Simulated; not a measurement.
# As4Cs2H4O16Eu2, a composed functional: a self-consistent calculation at fixed positions

Program: an electronic-structure code (development build), plane waves with its own PAW datasets. The cell is a stack of two films. It was generated, and needn't be a real material.

## Input

Lengths are in Å, energies in eV and positions fractional. Keys for the starting density, mixing and convergence are left out.

```yaml
crystal:
  lattice:
    - [6.296165, 0.0377, -0.050918]
    - [-1.919938, 6.076418, 0.071413]
    - [-0.090855, 0.102882, 11.100919]
  atoms:
    - { symbol: As, position: [0.680234, 0.27528, 0.206887] }
    - { symbol: As, position: [0.051275, 0.893966, 0.068671] }
    - { symbol: Cs, position: [0.928794, 0.044366, 0.481466] }
    - { symbol: Cs, position: [0.302673, 0.662752, 0.340188] }
    - { symbol: H, position: [0.320663, 0.188847, 0.210997] }
    - { symbol: H, position: [0.898291, 0.486239, 0.055797] }
    - { symbol: H, position: [0.734459, 0.937391, 0.117538] }
    - { symbol: H, position: [0.740346, 0.50918, 0.430519] }
    - { symbol: O, position: [0.847841, 0.410824, 0.330374] }
    - { symbol: O, position: [0.641359, 0.020565, 0.22699] }
    - { symbol: O, position: [0.09797, 0.667292, 0.055797] }
    - { symbol: O, position: [0.13787, 0.005312, 0.221401] }
    - { symbol: O, position: [0.452832, 0.318634, 0.223211] }
    - { symbol: O, position: [0.777805, 0.347781, 0.056008] }
    - { symbol: O, position: [0.802036, 0.857528, 0.050809] }
    - { symbol: O, position: [0.692605, 0.579069, 0.506419] }
    - { symbol: Eu, position: [0.524754, 0.873597, 0.741321] }
    - { symbol: Eu, position: [0.136354, 0.264781, 0.828965] }
    - { symbol: As, position: [0.918742, 0.483256, 0.649434] }
    - { symbol: As, position: [0.74587, 0.652752, 0.921089] }
    - { symbol: O, position: [0.385948, 0.016684, 0.887154] }
    - { symbol: O, position: [0.848648, 0.905052, 0.8593] }
    - { symbol: O, position: [0.738254, 0.660736, 0.652175] }
    - { symbol: O, position: [0.494393, 0.550488, 0.860617] }
    - { symbol: O, position: [0.28268, 0.121096, 0.685875] }
    - { symbol: O, position: [0.172495, 0.591307, 0.708352] }
    - { symbol: O, position: [0.922602, 0.479687, 0.916251] }
    - { symbol: O, position: [0.813755, 0.229239, 0.710477] }
kpoints:
  mp_grid: { grid: [3, 3, 2], shift: [0.0, 0.0, 0.5] }
magnetization:
  spin_polarized: false
scf:
  occupations: { method: fermi_dirac }
  lower_state_search: "off"
hamiltonian:
  pseudopotentials: { kind: paw }
  xc:
    exchange: { pbe: { weight: 1.0, kappa: 0.78, mu: 0.2607 } }
    correlation: pbesol
basis:
  ecutwfc: 420
```

## Result

- Free energy: -57798.9362 eV per cell, -2064.2477 eV per atom (its zero depends on the PAW datasets)
- Energy extrapolated to zero smearing: -57798.2512 eV per cell
- Valence electrons: 212
- k-points at the start of the run: 9
- Spin: not polarised

Electrons near each atom are the smooth valence density's integral over a sphere (radii in Å: As 1.40, Cs 1.40, H 0.66, O 0.95, Eu 1.40). The spheres may overlap, only waves up to 11 Å⁻¹ are summed, and the values aren't ionic charges.

| Atom | Electrons |
|---|---|
| As 1 | 17.29 |
| As 2 | 16.92 |
| Cs 3 | 6.72 |
| Cs 4 | 6.71 |
| H 5 | 1.05 |
| H 6 | 1.13 |
| H 7 | 0.82 |
| H 8 | 0.87 |
| O 9 | 5.67 |
| O 10 | 5.91 |
| O 11 | 5.93 |
| O 12 | 5.65 |
| O 13 | 6.16 |
| O 14 | 5.90 |
| O 15 | 6.20 |
| O 16 | 5.68 |
| Eu 17 | 14.76 |
| Eu 18 | 14.73 |
| As 19 | 15.80 |
| As 20 | 16.18 |
| O 21 | 5.43 |
| O 22 | 5.83 |
| O 23 | 5.61 |
| O 24 | 5.79 |
| O 25 | 5.47 |
| O 26 | 5.79 |
| O 27 | 5.71 |
| O 28 | 5.79 |

Long-wave Fourier components of the smooth valence density, as its integral over the cell times exp(-iG·r), in electrons:

| h k l | d, Å | Re | Im |
|---|---|---|---|
| 0 0 1 | 11.098 | 35.5 | 27.9 |
| 0 1 0 | 6.087 | -8.19 | 3.95 |
| 1 0 0 | 6.015 | 22.3 | 35.8 |
| 0 0 2 | 5.549 | -31.4 | -6.61 |
| 0 1 1 | 5.379 | -3.05 | -2.26 |
| 1 0 -1 | 5.310 | 5.25 | -2.77 |
| 0 1 -1 | 5.296 | 26.0 | 20.7 |
| 1 0 1 | 5.266 | 12.9 | 8.21 |
| 1 -1 0 | 5.097 | -5.18 | -18.3 |
| 1 -1 -1 | 4.675 | 37.0 | -23.3 |
| 1 -1 1 | 4.590 | -10.7 | -6.30 |
| 0 1 2 | 4.139 | -9.89 | 23.0 |
| 1 0 -2 | 4.099 | 18.3 | 24.3 |
| 0 1 -2 | 4.064 | -6.12 | 36.7 |

This state isn't known to be the ground state.
